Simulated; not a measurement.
# F2Eu2As2S2, PBE: a self-consistent calculation at fixed positions

Program: an electronic-structure code (development build), plane waves with its own PAW datasets. The cell is a known structure type with other elements put in, at an estimated volume. It was generated, and needn't be a real material.

## Input

Lengths are in Å, energies in eV and positions fractional. Keys for the starting density, mixing and convergence are left out.

```yaml
crystal:
  lattice:
    - [4.026397, 0.0, 0.0]
    - [0.0, 4.026397, 0.0]
    - [0.0, 0.0, 8.811376]
  atoms:
    - { symbol: F, position: [0.25, 0.75, 0.5] }
    - { symbol: F, position: [0.75, 0.25, 0.5] }
    - { symbol: Eu, position: [0.25, 0.25, 0.1708] }
    - { symbol: Eu, position: [0.75, 0.75, 0.8292] }
    - { symbol: As, position: [0.25, 0.75, 0.0] }
    - { symbol: As, position: [0.75, 0.25, 0.0] }
    - { symbol: S, position: [0.25, 0.25, 0.6646] }
    - { symbol: S, position: [0.75, 0.75, 0.3354] }
kpoints:
  mp_grid: { grid: [5, 5, 2], shift: [0.5, 0.5, 0.5] }
magnetization:
  spin_polarized: false
scf:
  occupations: { method: fermi_dirac }
  lower_state_search: "off"
hamiltonian:
  pseudopotentials: { kind: paw }
  xc: pbe
basis:
  ecutwfc: 420
```

## Result

- Free energy: -30649.7003 eV per cell, -3831.2125 eV per atom (its zero depends on the PAW datasets)
- Energy extrapolated to zero smearing: -30649.0510 eV per cell
- Valence electrons: 90
- k-points at the start of the run: 6
- Spin: not polarised

Electrons near each atom are the smooth valence density's integral over a sphere (radii in Å: F 0.96, Eu 1.40, As 1.40, S 1.32). The spheres may overlap, only waves up to 11 Å⁻¹ are summed, and the values aren't ionic charges.

| Atom | Electrons |
|---|---|
| F 1 | 6.54 |
| F 2 | 6.54 |
| Eu 3 | 15.16 |
| Eu 4 | 15.16 |
| As 5 | 14.61 |
| As 6 | 14.61 |
| S 7 | 4.89 |
| S 8 | 4.89 |

Long-wave Fourier components of the smooth valence density, as its integral over the cell times exp(-iG·r), in electrons:

| h k l | d, Å | Re | Im |
|---|---|---|---|
| 0 0 1 | 8.811 | 24.1 | 0.00 |
| 0 0 2 | 4.406 | 19.5 | 0.00 |
| 0 1 1 | 3.662 | -13.8 | 0.00 |
| 0 1 -1 | 3.662 | 13.8 | 0.00 |
| 1 0 1 | 3.662 | -13.8 | 0.00 |
| 1 0 -1 | 3.662 | 13.8 | 0.00 |
| 0 1 2 | 2.972 | -20.4 | 0.00 |
| 0 1 -2 | 2.972 | 20.4 | 0.00 |
| 1 0 2 | 2.972 | -20.4 | 0.00 |
| 1 0 -2 | 2.972 | 20.4 | 0.00 |
| 0 0 3 | 2.937 | -5.16 | 0.00 |
| 1 1 0 | 2.847 | 7.38 | 0.00 |
| 1 -1 0 | 2.847 | -7.38 | 0.00 |
| 1 1 1 | 2.709 | 2.18 | 0.00 |

This state isn't known to be the ground state.
